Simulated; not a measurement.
# Au2SrSi2, PBE: a self-consistent calculation at fixed positions

Program: an electronic-structure code (development build), plane waves with its own PAW datasets. The cell matches entry 7209413 of the Crystallography Open Database, at 1.040 times its volume per atom.

## Input

Lengths are in Å, energies in eV and positions fractional. Keys for the starting density, mixing and convergence are left out.

```yaml
crystal:
  lattice:
    - [0.0, 4.427343, 0.0]
    - [4.427343, 0.0, 0.0]
    - [2.213671, 2.213671, -5.136528]
  atoms:
    - { symbol: Au, position: [0.75, 0.25, 0.5] }
    - { symbol: Au, position: [0.25, 0.75, 0.5] }
    - { symbol: Sr, position: [0.0, 0.0, 0.0] }
    - { symbol: Si, position: [0.363, 0.363, 0.274] }
    - { symbol: Si, position: [0.637, 0.637, 0.726] }
kpoints:
  mp_grid: { grid: [5, 5, 4], shift: [0.5, 0.5, 0.0] }
magnetization:
  spin_polarized: false
scf:
  occupations: { method: fermi_dirac }
  lower_state_search: "off"
hamiltonian:
  pseudopotentials: { kind: paw }
  xc: pbe
basis:
  ecutwfc: 420
```

## Result

- Free energy: -31116.6251 eV per cell, -6223.3250 eV per atom (its zero depends on the PAW datasets)
- Energy extrapolated to zero smearing: -31116.5984 eV per cell
- Valence electrons: 56
- k-points at the start of the run: 33
- Spin: not polarised

Electrons near each atom are the smooth valence density's integral over a sphere (radii in Å: Au 1.40, Sr 1.40, Si 1.40). The spheres may overlap, only waves up to 11 Å⁻¹ are summed, and the values aren't ionic charges.

| Atom | Electrons |
|---|---|
| Au 1 | 18.08 |
| Au 2 | 18.08 |
| Sr 3 | 8.06 |
| Si 4 | 3.47 |
| Si 5 | 3.47 |

Long-wave Fourier components of the smooth valence density, as its integral over the cell times exp(-iG·r), in electrons:

| h k l | d, Å | Re | Im |
|---|---|---|---|
| 0 0 1 | 5.136 | -25.3 | 0.00 |
| 0 1 0 | 4.066 | 3.61 | 0.00 |
| 0 1 1 | 4.066 | 3.61 | 0.00 |
| 1 0 0 | 4.066 | 3.61 | 0.00 |
| 1 0 1 | 4.066 | 3.61 | 0.00 |
| 1 1 1 | 3.131 | -17.1 | 0.00 |
| 1 -1 0 | 3.131 | -17.1 | 0.00 |
| 0 1 2 | 2.709 | 5.25 | 0.00 |
| 0 1 -1 | 2.709 | 5.25 | 0.00 |
| 1 0 2 | 2.709 | 5.25 | 0.00 |
| 1 0 -1 | 2.709 | 5.25 | 0.00 |
| 1 1 0 | 2.673 | 24.6 | 0.00 |
| 1 1 2 | 2.673 | 24.6 | 0.00 |
| 1 -1 1 | 2.673 | 24.6 | 0.00 |

This state isn't known to be the ground state.
